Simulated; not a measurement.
# YbOs2Si2, PBE with spin-orbit coupling: a self-consistent calculation at fixed positions

Program: an electronic-structure code (development build), plane waves with its own PAW datasets. The cell is strained, with displaced atoms. It was generated, and needn't be a real material.

## Input

Lengths are in Å, energies in eV and positions fractional. Keys for the starting density, mixing and convergence are left out.

```yaml
crystal:
  lattice:
    - [0.024511, 4.036016, -0.078114]
    - [4.082891, 0.024511, -0.073827]
    - [2.139956, 2.121528, -4.931615]
  atoms:
    - { symbol: Yb, position: [0.021186, 0.956177, 0.984065] }
    - { symbol: Os, position: [0.750564, 0.263083, 0.490406] }
    - { symbol: Os, position: [0.298834, 0.800424, 0.491624] }
    - { symbol: Si, position: [0.361207, 0.395749, 0.26149] }
    - { symbol: Si, position: [0.612806, 0.622041, 0.772087] }
kpoints:
  mp_grid: { grid: [5, 5, 4], shift: [0.5, 0.5, 0.0] }
magnetization:
  noncollinear: true
  spin_orbit: true
scf:
  occupations: { method: fermi_dirac }
hamiltonian:
  pseudopotentials: { kind: paw_fr }
  xc: pbe
basis:
  ecutwfc: 420
```

## Result

- Free energy: -37912.3398 eV per cell, -7582.4680 eV per atom (its zero depends on the PAW datasets)
- Energy extrapolated to zero smearing: -37912.2330 eV per cell
- Valence electrons: 64
- k-points at the start of the run: 51
- Spin: spinor wavefunctions, with every site's spin moment under 0.01 μB

Electrons near each atom are the smooth valence density's integral over a sphere (radii in Å: Yb 1.40, Os 1.40, Si 1.40). The spheres may overlap, only waves up to 11 Å⁻¹ are summed, and the values aren't ionic charges.

| Atom | Electrons |
|---|---|
| Yb 1 | 22.12 |
| Os 2 | 15.27 |
| Os 3 | 15.27 |
| Si 4 | 4.54 |
| Si 5 | 4.07 |

Long-wave Fourier components of the smooth valence density, as its integral over the cell times exp(-iG·r), in electrons:

| h k l | d, Å | Re | Im |
|---|---|---|---|
| 0 0 1 | 4.851 | -5.20 | 0.55 |
| 0 1 1 | 3.810 | 12.1 | 7.65 |
| 1 0 1 | 3.776 | 19.2 | -0.88 |
| 0 1 0 | 3.715 | 17.5 | 4.65 |
| 1 0 0 | 3.676 | 12.4 | -2.13 |
| 1 1 1 | 2.885 | 1.44 | 8.71 |
| 1 -1 0 | 2.853 | -0.79 | -6.82 |
| 0 1 2 | 2.579 | 16.0 | 6.38 |
| 1 0 2 | 2.571 | 13.2 | 1.01 |
| 1 1 2 | 2.538 | 27.7 | 1.43 |
| 0 1 -1 | 2.492 | 13.3 | 2.97 |
| 1 0 -1 | 2.478 | 16.8 | -3.62 |
| 1 -1 1 | 2.461 | 27.8 | -2.93 |
| 1 -1 -1 | 2.457 | 26.7 | -7.11 |

This state isn't known to be the ground state.
